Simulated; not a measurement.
# Ni6Hf2B8InRuSc2, PBE: a self-consistent calculation at fixed positions

Program: an electronic-structure code (development build), plane waves with its own PAW datasets. The cell is a stack of two films. It was generated, and needn't be a real material.

## Input

Lengths are in Å, energies in eV and positions fractional. Keys for the starting density, mixing and convergence are left out.

```yaml
crystal:
  lattice:
    - [3.341911, 0.088783, 0.000367]
    - [0.190886, 7.23864, -0.050662]
    - [0.001163, -0.07459, 10.42571]
  atoms:
    - { symbol: Ni, position: [0.749298, 0.573795, 0.183509] }
    - { symbol: Ni, position: [0.258747, 0.367561, 0.029382] }
    - { symbol: Ni, position: [0.750646, 0.957323, 0.440359] }
    - { symbol: Ni, position: [0.262509, 0.251427, 0.395688] }
    - { symbol: Ni, position: [0.766312, 0.450059, 0.547914] }
    - { symbol: Ni, position: [0.257639, 0.861489, 0.139914] }
    - { symbol: Hf, position: [0.249912, 0.663261, 0.391253] }
    - { symbol: Hf, position: [0.753572, 0.160643, 0.189861] }
    - { symbol: B, position: [0.5061, 0.157278, 0.593698] }
    - { symbol: B, position: [0.998133, 0.162033, 0.591486] }
    - { symbol: B, position: [0.755685, 0.83122, 0.254921] }
    - { symbol: B, position: [0.245616, 0.415093, 0.224851] }
    - { symbol: B, position: [0.749273, 0.746669, 0.56909] }
    - { symbol: B, position: [0.260634, 0.985283, 0.327428] }
    - { symbol: B, position: [0.752552, 0.397524, 0.353388] }
    - { symbol: B, position: [0.256238, 0.082365, 0.011772] }
    - { symbol: In, position: [0.269531, 0.347142, 0.725996] }
    - { symbol: Ru, position: [0.272535, 0.849394, 0.722414] }
    - { symbol: Sc, position: [0.762636, 0.064365, 0.880177] }
    - { symbol: Sc, position: [0.775622, 0.636736, 0.876811] }
kpoints:
  mp_grid: { grid: [5, 3, 2], shift: [0.0, 0.5, 0.5] }
magnetization:
  spin_polarized: false
scf:
  occupations: { method: fermi_dirac }
  lower_state_search: "off"
hamiltonian:
  pseudopotentials: { kind: paw }
  xc: pbe
basis:
  ecutwfc: 420
```

## Result

- Free energy: -83477.4414 eV per cell, -4173.8721 eV per atom (its zero depends on the PAW datasets)
- Energy extrapolated to zero smearing: -83477.2222 eV per cell
- Valence electrons: 235
- k-points at the start of the run: 15
- Spin: not polarised

Electrons near each atom are the smooth valence density's integral over a sphere (radii in Å: Ni 1.38, Hf 1.40, B 1.15, In 1.40, Ru 1.40, Sc 1.40). The spheres may overlap, only waves up to 11 Å⁻¹ are summed, and the values aren't ionic charges.

| Atom | Electrons |
|---|---|
| Ni 1 | 18.10 |
| Ni 2 | 17.69 |
| Ni 3 | 18.25 |
| Ni 4 | 18.31 |
| Ni 5 | 17.97 |
| Ni 6 | 17.99 |
| Hf 7 | 24.18 |
| Hf 8 | 24.22 |
| B 9 | 3.25 |
| B 10 | 3.19 |
| B 11 | 3.07 |
| B 12 | 3.02 |
| B 13 | 2.66 |
| B 14 | 3.05 |
| B 15 | 3.05 |
| B 16 | 2.94 |
| In 17 | 11.89 |
| Ru 18 | 14.99 |
| Sc 19 | 9.87 |
| Sc 20 | 9.46 |

Long-wave Fourier components of the smooth valence density, as its integral over the cell times exp(-iG·r), in electrons:

| h k l | d, Å | Re | Im |
|---|---|---|---|
| 0 0 1 | 10.425 | -18.1 | -48.3 |
| 0 1 0 | 7.231 | -6.22 | -7.13 |
| 0 1 -1 | 5.981 | 7.08 | -5.33 |
| 0 1 1 | 5.902 | 3.15 | -9.27 |
| 0 0 2 | 5.213 | -3.71 | -2.58 |
| 0 1 -2 | 4.257 | -1.84 | -14.0 |
| 0 1 2 | 4.200 | -22.7 | -5.37 |
| 0 2 0 | 3.615 | -5.21 | 5.68 |
| 0 0 3 | 3.475 | -28.1 | -33.2 |
| 0 2 -1 | 3.431 | 26.2 | -9.60 |
| 0 2 1 | 3.401 | -26.9 | 6.83 |
| 1 0 0 | 3.338 | -1.64 | -5.03 |
| 1 0 1 | 3.180 | 5.06 | -2.63 |
| 1 0 -1 | 3.179 | -5.29 | -2.73 |

This state isn't known to be the ground state.
